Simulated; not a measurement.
# S6P2Ag2, PBE: a self-consistent calculation at fixed positions

Program: an electronic-structure code (development build), plane waves with its own PAW datasets. The cell is strained, with displaced atoms. It was generated, and needn't be a real material.

## Input

Lengths are in Å, energies in eV and positions fractional. Keys for the starting density, mixing and convergence are left out.

```yaml
crystal:
  lattice:
    - [5.762477, 3.644174, -0.05672]
    - [5.725212, -3.584478, -0.119043]
    - [1.674486, -3.653942, -5.541313]
  atoms:
    - { symbol: S, position: [0.143052, 0.16438, 0.04719] }
    - { symbol: S, position: [0.860132, 0.800702, 0.983583] }
    - { symbol: P, position: [0.360782, 0.947707, 0.406144] }
    - { symbol: P, position: [0.660942, 0.066105, 0.592764] }
    - { symbol: S, position: [0.307382, 0.215925, 0.514062] }
    - { symbol: S, position: [0.732052, 0.781547, 0.527085] }
    - { symbol: S, position: [0.269179, 0.672622, 0.644202] }
    - { symbol: S, position: [0.70869, 0.346968, 0.400842] }
    - { symbol: Ag, position: [0.288536, 0.70502, 0.010383] }
    - { symbol: Ag, position: [0.724783, 0.32011, 0.006409] }
kpoints:
  mp_grid: { grid: [3, 4, 4], shift: [0.0, 0.0, 0.5] }
magnetization:
  spin_polarized: false
scf:
  occupations: { method: fermi_dirac }
  lower_state_search: "off"
hamiltonian:
  pseudopotentials: { kind: paw }
  xc: pbe
basis:
  ecutwfc: 420
```

## Result

- Free energy: -22105.1719 eV per cell, -2210.5172 eV per atom (its zero depends on the PAW datasets)
- Energy extrapolated to zero smearing: -22105.1702 eV per cell
- Valence electrons: 84
- k-points at the start of the run: 24
- Spin: not polarised

Electrons near each atom are the smooth valence density's integral over a sphere (radii in Å: S 1.32, P 1.39, Ag 1.40). The spheres may overlap, only waves up to 11 Å⁻¹ are summed, and the values aren't ionic charges.

| Atom | Electrons |
|---|---|
| S 1 | 5.34 |
| S 2 | 5.25 |
| P 3 | 5.10 |
| P 4 | 5.72 |
| S 5 | 5.48 |
| S 6 | 5.50 |
| S 7 | 5.28 |
| S 8 | 5.59 |
| Ag 9 | 17.89 |
| Ag 10 | 17.88 |

Long-wave Fourier components of the smooth valence density, as the integral over the cell of the density times exp(-iG·r), in electrons:

| h k l | d, Å | Re | Im |
|---|---|---|---|
| 0 1 1 | 5.714 | -17.7 | 2.49 |
| 1 0 0 | 5.703 | -8.84 | 0.66 |
| 0 0 1 | 5.483 | 20.7 | -0.48 |
| 1 1 0 | 5.464 | 26.2 | -2.92 |
| 1 0 -1 | 4.990 | 4.69 | -0.82 |
| 0 1 0 | 4.891 | -4.38 | 1.37 |
| 1 1 1 | 4.654 | 23.9 | -6.19 |
| 1 -1 -1 | 3.614 | -12.8 | -0.60 |
| 0 1 2 | 3.411 | -2.06 | -0.59 |
| 2 1 0 | 3.397 | -7.11 | -0.22 |
| 1 1 -1 | 3.384 | 31.5 | -2.81 |
| 1 0 1 | 3.374 | 3.54 | -0.51 |
| 1 2 1 | 3.369 | -19.4 | 2.69 |
| 1 -1 -2 | 3.042 | -19.4 | -3.67 |

This state isn't known to be the ground state.
